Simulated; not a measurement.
# Y2Mn2Bi4, r2SCAN: a self-consistent calculation at fixed positions

Program: an electronic-structure code (development build), plane waves with its own PAW datasets. The cell is a known structure type with other elements put in, at an estimated volume. It was generated, and needn't be a real material.

## Input

Lengths are in Å, energies in eV and positions fractional. Keys for the starting density, mixing and convergence are left out.

```yaml
crystal:
  lattice:
    - [4.57684, 0.0, 0.0]
    - [0.0, 4.57684, 0.0]
    - [0.0, 0.0, 11.269198]
  atoms:
    - { symbol: "Y", position: [0.0, 0.5, 0.724] }
    - { symbol: "Y", position: [0.5, 0.0, 0.276] }
    - { symbol: Mn, position: [0.0, 0.0, 0.0] }
    - { symbol: Mn, position: [0.5, 0.5, 0.0] }
    - { symbol: Bi, position: [0.0, 0.0, 0.5] }
    - { symbol: Bi, position: [0.5, 0.5, 0.5] }
    - { symbol: Bi, position: [0.0, 0.5, 0.1615] }
    - { symbol: Bi, position: [0.5, 0.0, 0.8385] }
kpoints:
  mp_grid: { grid: [4, 4, 2], shift: [0.0, 0.0, 0.5] }
magnetization:
  spin_polarized: false
scf:
  occupations: { method: fermi_dirac }
  lower_state_search: "off"
hamiltonian:
  pseudopotentials: { kind: paw }
  xc: r2scan
basis:
  ecutwfc: 500
```

## Result

- Free energy: -65169.5209 eV per cell, -8146.1901 eV per atom (its zero depends on the PAW datasets)
- Energy extrapolated to zero smearing: -65169.3156 eV per cell
- Valence electrons: 112
- k-points at the start of the run: 6
- Spin: not polarised

Electrons near each atom are the smooth valence density's integral over a sphere (radii in Å: Y 1.40, Mn 1.40, Bi 1.40). The spheres may overlap, only waves up to 11 Å⁻¹ are summed, and the values aren't ionic charges.

| Atom | Electrons |
|---|---|
| Y 1 | 8.65 |
| Y 2 | 8.65 |
| Mn 3 | 14.00 |
| Mn 4 | 14.00 |
| Bi 5 | 12.90 |
| Bi 6 | 12.90 |
| Bi 7 | 12.91 |
| Bi 8 | 12.91 |

Long-wave Fourier components of the smooth valence density, as its integral over the cell times exp(-iG·r), in electrons:

| h k l | d, Å | Re | Im |
|---|---|---|---|
| 0 0 1 | 11.269 | 12.4 | 0.00 |
| 0 0 2 | 5.635 | 24.5 | 0.00 |
| 0 1 1 | 4.240 | 0.00 | 4.10 |
| 0 1 -1 | 4.240 | 0.00 | -4.10 |
| 1 0 1 | 4.240 | 0.00 | -4.10 |
| 1 0 -1 | 4.240 | 0.00 | 4.10 |
| 0 0 3 | 3.756 | -9.31 | 0.00 |
| 0 1 2 | 3.553 | 0.00 | 20.6 |
| 0 1 -2 | 3.553 | 0.00 | -20.6 |
| 1 0 2 | 3.553 | 0.00 | -20.6 |
| 1 0 -2 | 3.553 | 0.00 | 20.6 |
| 1 1 0 | 3.236 | 10.5 | 0.00 |
| 1 -1 0 | 3.236 | 10.5 | 0.00 |
| 1 1 1 | 3.111 | -2.19 | 0.00 |

This state isn't known to be the ground state.
